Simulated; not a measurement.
# H2Ru3Ce, PBEsol: a self-consistent calculation at fixed positions

Program: an electronic-structure code (development build), plane waves with its own PAW datasets. The cell is a crystal's, with a point defect. It was generated, and needn't be a real material.

## Input

Lengths are in Å, energies in eV and positions fractional. Keys for the starting density, mixing and convergence are left out.

```yaml
crystal:
  lattice:
    - [5.552333, -0.017125, -0.02528]
    - [-2.790997, 4.965189, 0.051302]
    - [-0.014234, 0.025137, 2.923944]
  atoms:
    - { symbol: H, position: [0.012561, 0.481527, 0.504993] }
    - { symbol: Ru, position: [0.483585, 0.975898, 0.48662] }
    - { symbol: Ru, position: [0.514659, 0.515933, 0.522905] }
    - { symbol: Ru, position: [0.363338, 0.692861, 0.95374] }
    - { symbol: H, position: [0.690099, 0.3554, 0.954218] }
    - { symbol: Ce, position: [0.982523, 0.94811, 0.015128] }
kpoints:
  mp_grid: { grid: [4, 4, 6], shift: [0.5, 0.0, 0.0] }
magnetization:
  spin_polarized: false
scf:
  occupations: { method: fermi_dirac }
  lower_state_search: "off"
hamiltonian:
  pseudopotentials: { kind: paw }
  xc: pbesol
total_charge: -1
basis:
  ecutwfc: 420
```

## Result

- Free energy: -23939.7680 eV per cell, -3989.9613 eV per atom (its zero depends on the PAW datasets)
- Energy extrapolated to zero smearing: -23939.6513 eV per cell
- Valence electrons: 63
- k-points at the start of the run: 48
- Spin: not polarised

Electrons near each atom are the smooth valence density's integral over a sphere (radii in Å: H 0.66, Ru 1.40, Ce 1.40). The spheres may overlap, only waves up to 11 Å⁻¹ are summed, and the values aren't ionic charges.

| Atom | Electrons |
|---|---|
| H 1 | 0.53 |
| Ru 2 | 16.69 |
| Ru 3 | 16.14 |
| Ru 4 | 17.53 |
| H 5 | 0.56 |
| Ce 6 | 9.77 |

Long-wave Fourier components of the smooth valence density, as its integral over the cell times exp(-iG·r), in electrons:

| h k l | d, Å | Re | Im |
|---|---|---|---|
| 0 1 0 | 4.956 | 1.76 | 17.5 |
| 1 -1 0 | 4.856 | 0.51 | 9.83 |
| 1 0 0 | 4.832 | -25.8 | -8.32 |
| 0 0 1 | 2.924 | -5.59 | 3.10 |
| 1 -2 0 | 2.847 | -4.32 | -0.17 |
| 1 1 0 | 2.832 | 12.4 | -5.84 |
| 2 -1 0 | 2.776 | 12.6 | -1.08 |
| 0 1 1 | 2.536 | -1.49 | 2.81 |
| 1 -1 -1 | 2.523 | 1.61 | 4.71 |
| 1 0 -1 | 2.502 | 11.6 | -2.47 |
| 1 0 1 | 2.501 | 14.5 | -7.15 |
| 0 1 -1 | 2.500 | 2.38 | 8.81 |
| 1 -1 1 | 2.487 | -2.28 | 5.31 |
| 0 2 0 | 2.478 | 12.2 | -1.78 |

This state isn't known to be the ground state.
